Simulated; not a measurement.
# Y6Ge6Ru4, PBE: a self-consistent calculation at fixed positions

Program: an electronic-structure code (development build), plane waves with its own PAW datasets. The cell is a known structure type with other elements put in, then strained and with its atoms displaced. It was generated, and needn't be a real material.

## Input

Lengths are in Å, energies in eV and positions fractional. Keys for the starting density, mixing and convergence are left out.

```yaml
crystal:
  lattice:
    - [4.323045, -0.056699, 0.012755]
    - [2.230554, -5.450507, 0.033898]
    - [-0.04142, 0.073405, -14.329851]
  atoms:
    - { symbol: "Y", position: [0.133408, 0.687958, 0.758599] }
    - { symbol: "Y", position: [0.821939, 0.276542, 0.248925] }
    - { symbol: Ge, position: [0.882199, 0.327302, 0.749474] }
    - { symbol: Ge, position: [0.109533, 0.680124, 0.255879] }
    - { symbol: Ge, position: [0.129495, 0.743166, 0.977941] }
    - { symbol: Ge, position: [0.812611, 0.232764, 0.465597] }
    - { symbol: Ge, position: [0.910128, 0.197856, 0.037214] }
    - { symbol: Ge, position: [0.140808, 0.747115, 0.53682] }
    - { symbol: "Y", position: [0.415841, 0.159588, 0.88097] }
    - { symbol: "Y", position: [0.612902, 0.784229, 0.370148] }
    - { symbol: "Y", position: [0.630358, 0.828948, 0.115259] }
    - { symbol: "Y", position: [0.438385, 0.177894, 0.584743] }
    - { symbol: Ru, position: [0.655136, 0.561422, 0.922237] }
    - { symbol: Ru, position: [0.234033, 0.423521, 0.420886] }
    - { symbol: Ru, position: [0.384148, 0.366281, 0.082402] }
    - { symbol: Ru, position: [0.656589, 0.573784, 0.620907] }
kpoints:
  mp_grid: { grid: [5, 4, 2], shift: [0.5, 0.0, 0.5] }
magnetization:
  spin_polarized: false
scf:
  occupations: { method: fermi_dirac }
  lower_state_search: "off"
hamiltonian:
  pseudopotentials: { kind: paw }
  xc: pbe
basis:
  ecutwfc: 420
```

## Result

- Free energy: -72384.1285 eV per cell, -4524.0080 eV per atom (its zero depends on the PAW datasets)
- Energy extrapolated to zero smearing: -72383.9454 eV per cell
- Valence electrons: 214
- k-points at the start of the run: 20
- Spin: not polarised

Electrons near each atom are the smooth valence density's integral over a sphere (radii in Å: Y 1.40, Ge 1.40, Ru 1.40). The spheres may overlap, only waves up to 11 Å⁻¹ are summed, and the values aren't ionic charges.

| Atom | Electrons |
|---|---|
| Y 1 | 8.93 |
| Y 2 | 8.88 |
| Ge 3 | 13.24 |
| Ge 4 | 13.14 |
| Ge 5 | 13.37 |
| Ge 6 | 13.26 |
| Ge 7 | 13.46 |
| Ge 8 | 13.13 |
| Y 9 | 8.87 |
| Y 10 | 9.01 |
| Y 11 | 8.93 |
| Y 12 | 9.10 |
| Ru 13 | 15.21 |
| Ru 14 | 15.32 |
| Ru 15 | 15.31 |
| Ru 16 | 15.22 |

Long-wave Fourier components of the smooth valence density, as its integral over the cell times exp(-iG·r), in electrons:

| h k l | d, Å | Re | Im |
|---|---|---|---|
| 0 0 1 | 14.329 | 1.90 | -0.32 |
| 0 0 2 | 7.165 | 32.8 | -2.51 |
| 0 1 0 | 5.421 | -43.2 | -3.83 |
| 0 1 -1 | 5.087 | 3.46 | 5.51 |
| 0 1 1 | 5.053 | 5.57 | -7.67 |
| 0 0 3 | 4.776 | 7.29 | -3.10 |
| 0 1 -2 | 4.344 | 4.75 | -3.68 |
| 0 1 2 | 4.302 | 1.33 | -10.1 |
| 1 1 0 | 4.051 | 23.7 | 7.73 |
| 1 0 0 | 3.979 | 9.31 | 4.51 |
| 1 1 -1 | 3.907 | -18.9 | -6.29 |
| 1 1 1 | 3.889 | 25.1 | -0.04 |
| 1 0 -1 | 3.836 | 4.25 | 4.96 |
| 1 0 1 | 3.833 | -10.4 | -1.86 |

This state isn't known to be the ground state.
